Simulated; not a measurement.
# V2Cr4O8, PBE +U: a self-consistent calculation at fixed positions

Program: an electronic-structure code (development build), plane waves with its own PAW datasets. The cell is a known structure type with other elements put in, at an estimated volume. It was generated, and needn't be a real material.

## Input

Lengths are in Å, energies in eV and positions fractional. Keys for the starting density, mixing and convergence are left out.

```yaml
crystal:
  lattice:
    - [0.0, 4.10166585, 4.10166585]
    - [4.10166585, 0.0, 4.10166585]
    - [4.10166585, 4.10166585, 0.0]
  atoms:
    - { symbol: V, position: [0.125, 0.125, 0.125] }
    - { symbol: V, position: [0.875, 0.875, 0.875] }
    - { symbol: Cr, position: [0.5, 0.5, 0.5] }
    - { symbol: Cr, position: [0.0, 0.5, 0.5] }
    - { symbol: Cr, position: [0.5, 0.5, 0.0] }
    - { symbol: Cr, position: [0.5, 0.0, 0.5] }
    - { symbol: O, position: [0.2648, 0.2648, 0.2648] }
    - { symbol: O, position: [0.2944, 0.7352, 0.7352] }
    - { symbol: O, position: [0.2648, 0.2648, 0.7056] }
    - { symbol: O, position: [0.7352, 0.2944, 0.7352] }
    - { symbol: O, position: [0.7056, 0.2648, 0.2648] }
    - { symbol: O, position: [0.7352, 0.7352, 0.7352] }
    - { symbol: O, position: [0.2648, 0.7056, 0.2648] }
    - { symbol: O, position: [0.7352, 0.7352, 0.2944] }
kpoints:
  mp_grid: { grid: [4, 4, 4], shift: [0.0, 0.0, 0.0] }
magnetization:
  spin_polarized: true
scf:
  occupations: { method: tetrahedron }
hamiltonian:
  pseudopotentials: { kind: paw }
  xc: pbe
  hubbard:
    projectors: all-electron-ortho-atomic
    sites:
      - { species: Cr, l: d, u: 6.28, j: 0.71 }
      - { species: V, l: d, u: 3.19, j: 0.64 }
basis:
  ecutwfc: 420
```

## Result

- Free energy: -23865.8659 eV per cell, -1704.7047 eV per atom (its zero depends on the PAW datasets)
- Valence electrons: 130
- k-points at the start of the run: 36 (the crystal's symmetry wasn't imposed)
- Spin: collinear
- Total spin moment of the cell: about 6.0 μB

Electrons near each atom are the smooth valence density's integral over a sphere (radii in Å: V 1.40, Cr 1.40, O 0.95). The spheres may overlap, only waves up to 11 Å⁻¹ are summed, and the values aren't ionic charges. The spin moments are the program's own, from other spheres that don't overlap.

| Atom | Electrons | Spin moment, μB |
|---|---|---|
| V 1 | 12.58 | 2.00 |
| V 2 | 12.58 | 2.00 |
| Cr 3 | 14.57 | -2.27 |
| Cr 4 | 14.57 | -2.27 |
| Cr 5 | 14.59 | 2.44 |
| Cr 6 | 14.59 | 2.44 |
| O 7 | 5.88 | 0.00 |
| O 8 | 5.88 | 0.00 |
| O 9 | 5.89 | -0.01 |
| O 10 | 5.89 | -0.01 |
| O 11 | 5.88 | 0.00 |
| O 12 | 5.88 | 0.00 |
| O 13 | 5.88 | -0.01 |
| O 14 | 5.88 | -0.01 |

Long-wave Fourier components of the smooth valence density, as its integral over the cell times exp(-iG·r), in electrons:

| h k l | d, Å | Re | Im |
|---|---|---|---|
| 0 0 1 | 4.736 | -14.2 | -0.04 |
| 0 1 0 | 4.736 | -14.2 | 0.04 |
| 1 0 0 | 4.736 | -14.1 | 0.00 |
| 1 1 1 | 4.736 | 14.1 | 0.00 |
| 0 1 1 | 4.102 | -0.14 | 0.00 |
| 0 1 -1 | 2.900 | 17.4 | 0.12 |
| 1 0 -1 | 2.900 | 17.6 | 0.06 |
| 1 1 2 | 2.900 | -17.6 | 0.06 |
| 1 2 1 | 2.900 | -17.6 | -0.06 |
| 1 -1 0 | 2.900 | 17.6 | -0.06 |
| 2 1 1 | 2.900 | -17.7 | 0.00 |
| 0 1 2 | 2.473 | -25.0 | 0.07 |
| 0 2 1 | 2.473 | -25.0 | -0.07 |
| 1 0 2 | 2.473 | -24.9 | 0.07 |

This state isn't known to be the ground state.
